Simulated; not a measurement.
# Tl2S4Cr2, r2SCAN +U: a self-consistent calculation at fixed positions

Program: an electronic-structure code (development build), plane waves with its own PAW datasets. The cell matches entry 1530653 of the Crystallography Open Database, at 0.986 times its volume per atom.

## Input

Lengths are in Å, energies in eV and positions fractional. Keys for the starting density, mixing and convergence are left out.

```yaml
crystal:
  lattice:
    - [1.760805, 1.016599, 7.272824]
    - [-1.760806, 3.049807, 0.0]
    - [5.282417, -1.016599, -7.272824]
  atoms:
    - { symbol: Tl, position: [0.3334, 0.8333, 0.8333] }
    - { symbol: Tl, position: [0.8334, 0.8333, 0.3333] }
    - { symbol: S, position: [0.28, 0.61, 0.11] }
    - { symbol: S, position: [0.78, 0.61, 0.61] }
    - { symbol: Cr, position: [0.0, 0.0, 0.0], spin: 3.0 }
    - { symbol: Cr, position: [0.5, 0.0, 0.5], spin: -3.0 }
    - { symbol: S, position: [0.22, 0.39, 0.39] }
    - { symbol: S, position: [0.72, 0.39, 0.89] }
kpoints:
  mp_grid: { grid: [4, 6, 3], shift: [0.5, 0.0, 0.0] }
magnetization:
  spin_polarized: true
scf:
  occupations: { method: fermi_dirac, width: 0.0883 }
hamiltonian:
  pseudopotentials: { kind: paw }
  xc: r2scan
  hubbard:
    projectors: all-electron-ortho-atomic
    sites: [{ species: Cr, l: d, u_eff: 6.89 }]
    double_counting: amf
basis:
  ecutwfc: 500
```

## Result

- Free energy: -33318.8621 eV per cell, -4164.8578 eV per atom (its zero depends on the PAW datasets)
- Energy extrapolated to zero smearing: -33318.8579 eV per cell
- Valence electrons: 78
- k-points at the start of the run: 24
- Spin: collinear
- Total spin moment of the cell: about 0.0 μB

Electrons near each atom are the smooth valence density's integral over a sphere (radii in Å: Tl 1.40, S 1.32, Cr 1.40). The spheres may overlap, only waves up to 11 Å⁻¹ are summed, and the values aren't ionic charges. The spin moments are the program's own, from other spheres that don't overlap.

| Atom | Electrons | Spin moment, μB |
|---|---|---|
| Tl 1 | 11.20 | 0.01 |
| Tl 2 | 11.20 | -0.01 |
| S 3 | 5.51 | -0.02 |
| S 4 | 5.51 | 0.02 |
| Cr 5 | 13.48 | 0.45 |
| Cr 6 | 13.48 | -0.45 |
| S 7 | 5.51 | 0.03 |
| S 8 | 5.51 | -0.03 |

Long-wave Fourier components of the smooth valence density, as the integral over the cell of the density times exp(-iG·r), in electrons:

| h k l | d, Å | Re | Im |
|---|---|---|---|
| 1 0 -1 | 7.273 | 13.0 | 0.02 |
| 2 0 -2 | 3.636 | 29.6 | -0.02 |
| 0 1 0 | 3.020 | 17.3 | 12.1 |
| 0 1 -2 | 3.020 | 17.3 | -12.1 |
| 1 0 1 | 3.020 | 17.3 | -12.1 |
| 1 1 -1 | 2.937 | 13.6 | -11.8 |
| 1 -1 1 | 2.937 | 13.6 | -11.8 |
| 0 0 2 | 2.937 | 13.6 | 11.8 |
| 1 -1 -1 | 2.662 | 3.27 | 10.5 |
| 1 1 -3 | 2.662 | 3.27 | 10.5 |
| 2 0 0 | 2.662 | 3.30 | 10.5 |
| 2 1 -2 | 2.500 | 28.7 | 9.67 |
| 2 -1 0 | 2.500 | 28.7 | 9.67 |
| 1 0 -3 | 2.500 | 28.8 | 9.67 |

This state isn't known to be the ground state.
